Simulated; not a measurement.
# Sn6O12, PBE: a self-consistent calculation at fixed positions

Program: an electronic-structure code (development build), plane waves with its own PAW datasets. The cell is a slab in vacuum. It was generated, and needn't be a real material.

## Input

Lengths are in Å, energies in eV and positions fractional. Keys for the starting density, mixing and convergence are left out.

```yaml
crystal:
  lattice:
    - [4.815331, 0.0, 0.0]
    - [-0.003266, 3.259235, 0.0]
    - [0.0, 0.0, 28.49186979]
  atoms:
    - { symbol: Sn, position: [0.003293, 0.002424, 0.26820973] }
    - { symbol: Sn, position: [0.036664, 0.105296, 0.422551] }
    - { symbol: Sn, position: [0.00902, 0.042939, 0.60828262] }
    - { symbol: Sn, position: [0.49076, 0.559712, 0.34353264] }
    - { symbol: Sn, position: [0.452657, 0.525969, 0.52207423] }
    - { symbol: Sn, position: [0.560023, 0.553676, 0.69001187] }
    - { symbol: O, position: [0.355455, 0.9645, 0.30879797] }
    - { symbol: O, position: [0.289044, 0.877463, 0.48137212] }
    - { symbol: O, position: [0.289377, 0.059689, 0.66040005] }
    - { symbol: O, position: [0.788536, 0.506338, 0.30045178] }
    - { symbol: O, position: [0.801096, 0.47138, 0.45649012] }
    - { symbol: O, position: [0.828573, 0.476878, 0.63003934] }
    - { symbol: O, position: [0.680198, 0.017803, 0.37835984] }
    - { symbol: O, position: [0.722901, 0.973011, 0.55148755] }
    - { symbol: O, position: [0.755353, 0.038086, 0.718409] }
    - { symbol: O, position: [0.21651, 0.481236, 0.38936077] }
    - { symbol: O, position: [0.161417, 0.510128, 0.57391567] }
    - { symbol: O, position: [0.203977, 0.614148, 0.73179027] }
kpoints:
  mp_grid: { grid: [4, 6, 1], shift: [0.5, 0.5, 0.0] }
magnetization:
  spin_polarized: false
scf:
  occupations: { method: fermi_dirac }
hamiltonian:
  pseudopotentials: { kind: paw }
  xc: pbe
basis:
  ecutwfc: 420
```

## Result

- Free energy: -42940.2270 eV per cell, -2385.5682 eV per atom (its zero depends on the PAW datasets)
- Energy extrapolated to zero smearing: -42940.0737 eV per cell
- Valence electrons: 156
- k-points at the start of the run: 12
- Spin: not polarised

Electrons near each atom are the smooth valence density's integral over a sphere (radii in Å: Sn 1.40, O 0.95). The spheres may overlap, only waves up to 11 Å⁻¹ are summed, and the values aren't ionic charges.

| Atom | Electrons |
|---|---|
| Sn 1 | 12.33 |
| Sn 2 | 12.92 |
| Sn 3 | 13.21 |
| Sn 4 | 13.53 |
| Sn 5 | 12.60 |
| Sn 6 | 12.46 |
| O 7 | 5.90 |
| O 8 | 5.75 |
| O 9 | 5.63 |
| O 10 | 5.79 |
| O 11 | 5.61 |
| O 12 | 5.89 |
| O 13 | 5.72 |
| O 14 | 5.61 |
| O 15 | 5.55 |
| O 16 | 5.94 |
| O 17 | 5.79 |
| O 18 | 5.26 |

Long-wave Fourier components of the smooth valence density, as its integral over the cell times exp(-iG·r), in electrons:

| h k l | d, Å | Re | Im |
|---|---|---|---|
| 0 0 1 | 28.492 | -96.0 | -3.96 |
| 0 0 2 | 14.246 | -7.69 | 1.13 |
| 0 0 3 | 9.497 | 39.8 | 2.97 |
| 0 0 4 | 7.123 | -3.31 | -2.24 |
| 0 0 5 | 5.698 | -17.7 | 0.80 |
| 1 0 0 | 4.815 | 3.19 | -1.85 |
| 0 0 6 | 4.749 | -2.73 | -2.69 |
| 1 0 1 | 4.748 | -2.43 | -1.46 |
| 1 0 -1 | 4.748 | 1.05 | 7.97 |
| 1 0 2 | 4.562 | 3.29 | -11.0 |
| 1 0 -2 | 4.562 | -2.32 | -0.49 |
| 1 0 3 | 4.295 | -5.86 | 17.6 |
| 1 0 -3 | 4.295 | -2.78 | -6.57 |
| 0 0 7 | 4.070 | 17.3 | 3.84 |

This state isn't known to be the ground state.
